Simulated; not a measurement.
# KGdS2, r2SCAN50: a self-consistent calculation at fixed positions

Program: an electronic-structure code (development build), plane waves with its own PAW datasets. The cell is a known structure type with other elements put in, then strained and with its atoms displaced. It was generated, and needn't be a real material.

## Input

Lengths are in Å, energies in eV and positions fractional. Keys for the starting density, mixing and convergence are left out.

```yaml
crystal:
  lattice:
    - [4.196057, -0.014952, 0.044745]
    - [-2.110978, 3.567624, -0.002117]
    - [-2.023876, 1.23521, 7.058788]
  atoms:
    - { symbol: K, position: [0.977061, 0.997999, 0.979072] }
    - { symbol: Gd, position: [0.552994, 0.539163, 0.509643], spin: 7.0 }
    - { symbol: S, position: [0.183655, 0.713824, 0.722744] }
    - { symbol: S, position: [0.727864, 0.226412, 0.30956] }
kpoints:
  mp_grid: { grid: [3, 3, 2], shift: [0, 0, 0] }
magnetization:
  spin_polarized: true
scf:
  occupations: { method: fermi_dirac }
hamiltonian:
  pseudopotentials: { kind: paw }
  xc: r2scan50
basis:
  ecutwfc: 500
```

## Result

The hybrid ran on the mesh above. Its free energy and density were then corrected to a 5×5×3 mesh, by adding the change that an r2SCAN run showed between the two meshes.

- Free energy: -12704.0057 eV per cell, -3176.0014 eV per atom (its zero depends on the PAW datasets)
- Valence electrons: 39
- k-points at the start of the run: 10
- Spin: collinear
- Total spin moment of the cell: about 7.0 μB

Electrons near each atom are the smooth valence density's integral over a sphere (radii in Å: K 1.40, Gd 1.40, S 1.32). The spheres may overlap, only waves up to 11 Å⁻¹ are summed, and the values aren't ionic charges. The spin moments are the program's own, from other spheres that don't overlap.

| Atom | Electrons | Spin moment, μB |
|---|---|---|
| K 1 | 7.87 | 0.00 |
| Gd 2 | 15.60 | 6.99 |
| S 3 | 5.48 | -0.04 |
| S 4 | 5.45 | -0.04 |

Long-wave Fourier components of the smooth valence density, as its integral over the cell times exp(-iG·r), in electrons:

| h k l | d, Å | Re | Im |
|---|---|---|---|
| 0 0 1 | 7.073 | -10.8 | 2.26 |
| 1 -1 -1 | 3.567 | -4.73 | 0.56 |
| 1 0 0 | 3.567 | -4.38 | 4.95 |
| 0 0 2 | 3.536 | 11.4 | 1.27 |
| 0 1 0 | 3.504 | -5.78 | 2.87 |
| 1 -1 0 | 3.445 | 10.4 | -0.88 |
| 0 1 1 | 3.387 | 10.1 | -3.19 |
| 1 0 -1 | 3.386 | 10.5 | -5.46 |
| 1 0 1 | 3.015 | 19.4 | -1.69 |
| 1 -1 -2 | 2.976 | 19.9 | 1.13 |
| 0 1 -1 | 2.940 | 19.8 | -0.95 |
| 1 -1 1 | 2.775 | -3.29 | 2.62 |
| 0 1 2 | 2.743 | -1.94 | 4.68 |
| 1 0 -2 | 2.714 | -3.18 | 2.35 |

This state isn't known to be the ground state.
